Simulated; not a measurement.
# WBa2ZnO6, r2SCAN with spin-orbit coupling: a self-consistent calculation at fixed positions

Program: an electronic-structure code (development build), plane waves with its own PAW datasets. The cell is strained, with displaced atoms. It was generated, and needn't be a real material.

## Input

Lengths are in Å, energies in eV and positions fractional. Keys for the starting density, mixing and convergence are left out.

```yaml
crystal:
  lattice:
    - [-0.099691, 4.175775, 4.28271]
    - [4.109792, -0.009804, 4.192824]
    - [4.077071, 4.053168, 0.022917]
  atoms:
    - { symbol: W, position: [0.00669, 0.985304, 0.009308] }
    - { symbol: Ba, position: [0.237382, 0.252896, 0.294909] }
    - { symbol: Ba, position: [0.730967, 0.754161, 0.766791] }
    - { symbol: Zn, position: [0.503143, 0.48727, 0.487616] }
    - { symbol: O, position: [0.787133, 0.226649, 0.231158] }
    - { symbol: O, position: [0.221101, 0.789253, 0.216975] }
    - { symbol: O, position: [0.242931, 0.768294, 0.804486] }
    - { symbol: O, position: [0.771667, 0.214146, 0.773429] }
    - { symbol: O, position: [0.237042, 0.227575, 0.770709] }
    - { symbol: O, position: [0.779071, 0.79969, 0.213355] }
kpoints:
  mp_grid: { grid: [4, 4, 4], shift: [0.5, 0.5, 0.0] }
magnetization:
  noncollinear: true
  spin_orbit: true
scf:
  occupations: { method: gaussian, width: 0.0197 }
hamiltonian:
  pseudopotentials: { kind: paw_fr }
  xc: r2scan
basis:
  ecutwfc: 500
```

## Result

- Free energy: -29018.9935 eV per cell, -2901.8993 eV per atom (its zero depends on the PAW datasets)
- Energy extrapolated to zero smearing: -29018.9935 eV per cell
- Valence electrons: 82
- k-points at the start of the run: 32
- Spin: spinor wavefunctions, with every site's spin moment under 0.01 μB

Electrons near each atom are the smooth valence density's integral over a sphere (radii in Å: W 1.40, Ba 1.40, Zn 1.40, O 0.95). The spheres may overlap, only waves up to 11 Å⁻¹ are summed, and the values aren't ionic charges.

| Atom | Electrons |
|---|---|
| W 1 | 14.56 |
| Ba 2 | 7.37 |
| Ba 3 | 7.34 |
| Zn 4 | 10.92 |
| O 5 | 5.77 |
| O 6 | 5.90 |
| O 7 | 5.87 |
| O 8 | 5.74 |
| O 9 | 5.73 |
| O 10 | 5.87 |

Long-wave Fourier components of the smooth valence density, as its integral over the cell times exp(-iG·r), in electrons:

| h k l | d, Å | Re | Im |
|---|---|---|---|
| 1 0 0 | 4.927 | 4.75 | -0.40 |
| 0 1 0 | 4.789 | 6.69 | -0.28 |
| 1 1 1 | 4.771 | 6.96 | -2.24 |
| 0 0 1 | 4.736 | 5.49 | -1.18 |
| 1 1 0 | 4.225 | 19.5 | 0.86 |
| 0 1 1 | 4.141 | 19.6 | 4.94 |
| 1 0 1 | 4.117 | 19.1 | -2.08 |
| 2 1 1 | 2.989 | 13.4 | -1.41 |
| 1 0 -1 | 2.980 | 13.8 | 1.92 |
| 1 -1 0 | 2.967 | 13.9 | 0.01 |
| 1 2 1 | 2.935 | 13.9 | 4.69 |
| 0 1 -1 | 2.910 | 13.9 | 4.76 |
| 1 1 2 | 2.874 | 13.4 | 0.88 |
| 2 1 0 | 2.575 | -3.52 | 0.31 |

This state isn't known to be the ground state.
